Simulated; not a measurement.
# TiHfS2, LDA with spin-orbit coupling: a self-consistent calculation at fixed positions

Program: an electronic-structure code (development build), plane waves with its own PAW datasets. The cell is a known structure type with other elements put in, then strained and with its atoms displaced. It was generated, and needn't be a real material.

## Input

Lengths are in Å, energies in eV and positions fractional. Keys for the starting density, mixing and convergence are left out.

```yaml
crystal:
  lattice:
    - [1.720765, 2.982434, -0.027985]
    - [-1.712025, 2.977388, -0.018711]
    - [-1.733277, 0.937464, 6.791821]
  atoms:
    - { symbol: Ti, position: [0.968415, 0.985451, 0.993804], spin: 1, spin_axis: [-0.24509, 0.13256, 0.96039] }
    - { symbol: Hf, position: [0.474158, 0.047735, 0.489027] }
    - { symbol: S, position: [0.271033, 0.48304, 0.797732] }
    - { symbol: S, position: [0.723642, 0.567972, 0.164468] }
kpoints:
  mp_grid: { grid: [6, 6, 3], shift: [0.0, 0.5, 0.5] }
magnetization:
  noncollinear: true
  spin_orbit: true
scf:
  occupations: { method: fermi_dirac }
hamiltonian:
  pseudopotentials: { kind: paw_fr }
  xc: lda
basis:
  ecutwfc: 420
```

## Result

- Free energy: -19687.6625 eV per cell, -4921.9156 eV per atom (its zero depends on the PAW datasets)
- Energy extrapolated to zero smearing: -19687.6029 eV per cell
- Valence electrons: 50
- k-points at the start of the run: 108
- Spin: spinor wavefunctions, with every site's spin moment under 0.01 μB

Electrons near each atom are the smooth valence density's integral over a sphere (radii in Å: Ti 1.40, Hf 1.40, S 1.32). The spheres may overlap, only waves up to 11 Å⁻¹ are summed, and the values aren't ionic charges.

| Atom | Electrons |
|---|---|
| Ti 1 | 11.63 |
| Hf 2 | 23.76 |
| S 3 | 5.57 |
| S 4 | 5.66 |

Long-wave Fourier components of the smooth valence density, as its integral over the cell times exp(-iG·r), in electrons:

| h k l | d, Å | Re | Im |
|---|---|---|---|
| 0 0 1 | 6.794 | -8.79 | -0.72 |
| 0 0 2 | 3.397 | 22.6 | 2.20 |
| 1 1 0 | 2.955 | -10.5 | 4.53 |
| 1 0 0 | 2.942 | -10.4 | -1.31 |
| 0 1 1 | 2.938 | -10.1 | 4.90 |
| 1 0 -1 | 2.868 | 19.0 | 3.23 |
| 0 1 0 | 2.855 | 18.4 | -3.51 |
| 1 1 1 | 2.848 | 18.7 | 1.29 |
| 1 1 -1 | 2.590 | 24.7 | -2.40 |
| 0 1 2 | 2.563 | 24.6 | -1.16 |
| 1 0 1 | 2.557 | 24.3 | 5.45 |
| 1 0 -2 | 2.419 | -10.8 | 0.87 |
| 0 1 -1 | 2.405 | -9.67 | 6.20 |
| 1 1 2 | 2.388 | -11.1 | 2.00 |

This state isn't known to be the ground state.
